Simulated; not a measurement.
# Ca5O10H10, a composed functional: a self-consistent calculation at fixed positions

Program: an electronic-structure code (development build), plane waves with its own PAW datasets. The cell is a slab in vacuum. It was generated, and needn't be a real material.

## Input

Lengths are in Å, energies in eV and positions fractional. Keys for the starting density, mixing and convergence are left out.

```yaml
crystal:
  lattice:
    - [3.606237, 0.0, 0.0]
    - [0.240145, -4.868926, 0.0]
    - [0.0, 0.0, 31.7386564]
  atoms:
    - { symbol: Ca, position: [0.430438, 0.978265, 0.3372879] }
    - { symbol: Ca, position: [0.929338, 0.961421, 0.43322998] }
    - { symbol: Ca, position: [0.451939, 0.948091, 0.53472789] }
    - { symbol: Ca, position: [0.958844, 0.929514, 0.63346] }
    - { symbol: Ca, position: [0.468887, 0.909995, 0.73218778] }
    - { symbol: O, position: [0.424489, 0.23172, 0.26781222] }
    - { symbol: O, position: [0.928753, 0.212255, 0.36920888] }
    - { symbol: O, position: [0.444932, 0.195356, 0.46751089] }
    - { symbol: O, position: [0.94993, 0.184582, 0.56738013] }
    - { symbol: O, position: [0.475664, 0.168993, 0.66485482] }
    - { symbol: O, position: [0.916959, 0.747285, 0.30282006] }
    - { symbol: O, position: [0.432147, 0.737624, 0.40216487] }
    - { symbol: O, position: [0.937794, 0.731497, 0.50121891] }
    - { symbol: O, position: [0.45396, 0.704343, 0.59916697] }
    - { symbol: O, position: [0.952187, 0.692667, 0.69732705] }
    - { symbol: H, position: [0.408005, 0.428194, 0.26997225] }
    - { symbol: H, position: [0.927426, 0.399594, 0.37030447] }
    - { symbol: H, position: [0.448226, 0.404433, 0.4678657] }
    - { symbol: H, position: [0.935148, 0.375532, 0.56687733] }
    - { symbol: H, position: [0.459467, 0.361483, 0.66475616] }
    - { symbol: H, position: [0.911666, 0.564952, 0.30367248] }
    - { symbol: H, position: [0.426079, 0.54152, 0.40063659] }
    - { symbol: H, position: [0.929382, 0.516343, 0.49990351] }
    - { symbol: H, position: [0.449195, 0.495353, 0.59879312] }
    - { symbol: H, position: [0.967618, 0.476124, 0.69969478] }
kpoints:
  mp_grid: { grid: [5, 4, 1], shift: [0.0, 0.0, 0.0] }
magnetization:
  spin_polarized: false
scf:
  occupations: { method: fermi_dirac, width: 0.0718 }
  lower_state_search: "off"
hamiltonian:
  pseudopotentials: { kind: paw }
  xc: { exchange: { slater: 0.74, rpw86: 0.26 }, correlation: pbesol }
efield:
  axis: 3
  dipole_correction: true
basis:
  ecutwfc: 420
```

## Result

- Free energy: -14606.0251 eV per cell, -584.2410 eV per atom (its zero depends on the PAW datasets)
- Energy extrapolated to zero smearing: -14605.9657 eV per cell
- Valence electrons: 120
- k-points at the start of the run: 11
- Spin: not polarised

Electrons near each atom are the smooth valence density's integral over a sphere (radii in Å: Ca 1.40, O 0.95, H 0.66). The spheres may overlap, only waves up to 11 Å⁻¹ are summed, and the values aren't ionic charges.

| Atom | Electrons |
|---|---|
| Ca 1 | 8.55 |
| Ca 2 | 8.61 |
| Ca 3 | 8.60 |
| Ca 4 | 8.61 |
| Ca 5 | 8.40 |
| O 6 | 5.56 |
| O 7 | 5.86 |
| O 8 | 5.74 |
| O 9 | 5.83 |
| O 10 | 5.82 |
| O 11 | 5.79 |
| O 12 | 5.82 |
| O 13 | 5.73 |
| O 14 | 5.75 |
| O 15 | 5.72 |
| H 16 | 1.06 |
| H 17 | 1.20 |
| H 18 | 0.91 |
| H 19 | 1.15 |
| H 20 | 1.12 |
| H 21 | 1.27 |
| H 22 | 1.06 |
| H 23 | 0.85 |
| H 24 | 0.91 |
| H 25 | 0.83 |

Long-wave Fourier components of the smooth valence density, as its integral over the cell times exp(-iG·r), in electrons:

| h k l | d, Å | Re | Im |
|---|---|---|---|
| 0 0 1 | 31.739 | -76.8 | 2.33 |
| 0 0 2 | 15.869 | 1.30 | -0.23 |
| 0 0 3 | 10.580 | 24.9 | -2.11 |
| 0 0 4 | 7.935 | -2.19 | 0.50 |
| 0 0 5 | 6.348 | -12.4 | 1.80 |
| 0 0 6 | 5.290 | 0.34 | -1.16 |
| 0 1 0 | 4.869 | 33.3 | 11.9 |
| 0 1 1 | 4.813 | -30.7 | -4.60 |
| 0 1 -1 | 4.813 | -13.7 | -10.1 |
| 0 1 2 | 4.655 | 5.03 | 0.15 |
| 0 1 -2 | 4.655 | -0.01 | -2.04 |
| 0 0 7 | 4.534 | 8.62 | -0.37 |
| 0 1 3 | 4.423 | 11.6 | -0.78 |
| 0 1 -3 | 4.423 | -0.14 | 7.92 |

This state isn't known to be the ground state.
